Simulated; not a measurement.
# Ir10Hf6, r2SCAN: a self-consistent calculation at fixed positions

Program: an electronic-structure code (development build), plane waves with its own PAW datasets. The cell is a known structure type with other elements put in, at an estimated volume. It was generated, and needn't be a real material.

## Input

Lengths are in Å, energies in eV and positions fractional. Keys for the starting density, mixing and convergence are left out.

```yaml
crystal:
  lattice:
    - [5.687459, 0.0, 0.0]
    - [0.0, 10.936636, 0.0]
    - [0.0, 0.0, 4.331846]
  atoms:
    - { symbol: Ir, position: [0.303, 0.383, 0.5] }
    - { symbol: Ir, position: [0.697, 0.617, 0.5] }
    - { symbol: Ir, position: [0.803, 0.117, 0.5] }
    - { symbol: Ir, position: [0.197, 0.883, 0.5] }
    - { symbol: Hf, position: [0.0, 0.0, 0.0] }
    - { symbol: Hf, position: [0.5, 0.5, 0.0] }
    - { symbol: Hf, position: [0.353, 0.132, 0.5] }
    - { symbol: Hf, position: [0.647, 0.868, 0.5] }
    - { symbol: Hf, position: [0.853, 0.368, 0.5] }
    - { symbol: Hf, position: [0.147, 0.632, 0.5] }
    - { symbol: Ir, position: [0.0, 0.5, 0.0] }
    - { symbol: Ir, position: [0.5, 0.0, 0.0] }
    - { symbol: Ir, position: [0.119, 0.229, 0.0] }
    - { symbol: Ir, position: [0.881, 0.771, 0.0] }
    - { symbol: Ir, position: [0.619, 0.271, 0.0] }
    - { symbol: Ir, position: [0.381, 0.729, 0.0] }
kpoints:
  mp_grid: { grid: [3, 2, 4], shift: [0.5, 0.5, 0.5] }
magnetization:
  spin_polarized: false
scf:
  occupations: { method: methfessel_paxton, width: 0.0589 }
  lower_state_search: "off"
hamiltonian:
  pseudopotentials: { kind: paw }
  xc: r2scan
basis:
  ecutwfc: 500
```

## Result

- Free energy: -213898.5836 eV per cell, -13368.6615 eV per atom (its zero depends on the PAW datasets)
- Energy extrapolated to zero smearing: -213898.5822 eV per cell
- Valence electrons: 326
- k-points at the start of the run: 4
- Spin: not polarised

Electrons near each atom are the smooth valence density's integral over a sphere (radii in Å: Ir 1.40, Hf 1.40). The spheres may overlap, only waves up to 11 Å⁻¹ are summed, and the values aren't ionic charges.

| Atom | Electrons |
|---|---|
| Ir 1 | 16.13 |
| Ir 2 | 16.13 |
| Ir 3 | 16.13 |
| Ir 4 | 16.13 |
| Hf 5 | 24.28 |
| Hf 6 | 24.28 |
| Hf 7 | 24.19 |
| Hf 8 | 24.19 |
| Hf 9 | 24.19 |
| Hf 10 | 24.19 |
| Ir 11 | 16.08 |
| Ir 12 | 16.08 |
| Ir 13 | 16.04 |
| Ir 14 | 16.04 |
| Ir 15 | 16.04 |
| Ir 16 | 16.04 |

Long-wave Fourier components of the smooth valence density, as its integral over the cell times exp(-iG·r), in electrons:

| h k l | d, Å | Re | Im |
|---|---|---|---|
| 0 2 0 | 5.468 | 16.3 | 0.00 |
| 1 1 0 | 5.046 | -0.68 | 0.00 |
| 1 -1 0 | 5.046 | -0.68 | 0.00 |
| 0 0 1 | 4.332 | -15.9 | 0.00 |
| 1 2 0 | 3.942 | -26.4 | 0.00 |
| 1 -2 0 | 3.942 | 26.4 | 0.00 |
| 0 2 1 | 3.396 | 18.9 | 0.00 |
| 0 2 -1 | 3.396 | 18.9 | 0.00 |
| 1 1 1 | 3.287 | 38.9 | 0.00 |
| 1 1 -1 | 3.287 | 38.9 | 0.00 |
| 1 -1 1 | 3.287 | 38.9 | 0.00 |
| 1 -1 -1 | 3.287 | 38.9 | 0.00 |
| 1 3 0 | 3.069 | 29.1 | 0.00 |
| 1 -3 0 | 3.069 | 29.1 | 0.00 |

This state isn't known to be the ground state.
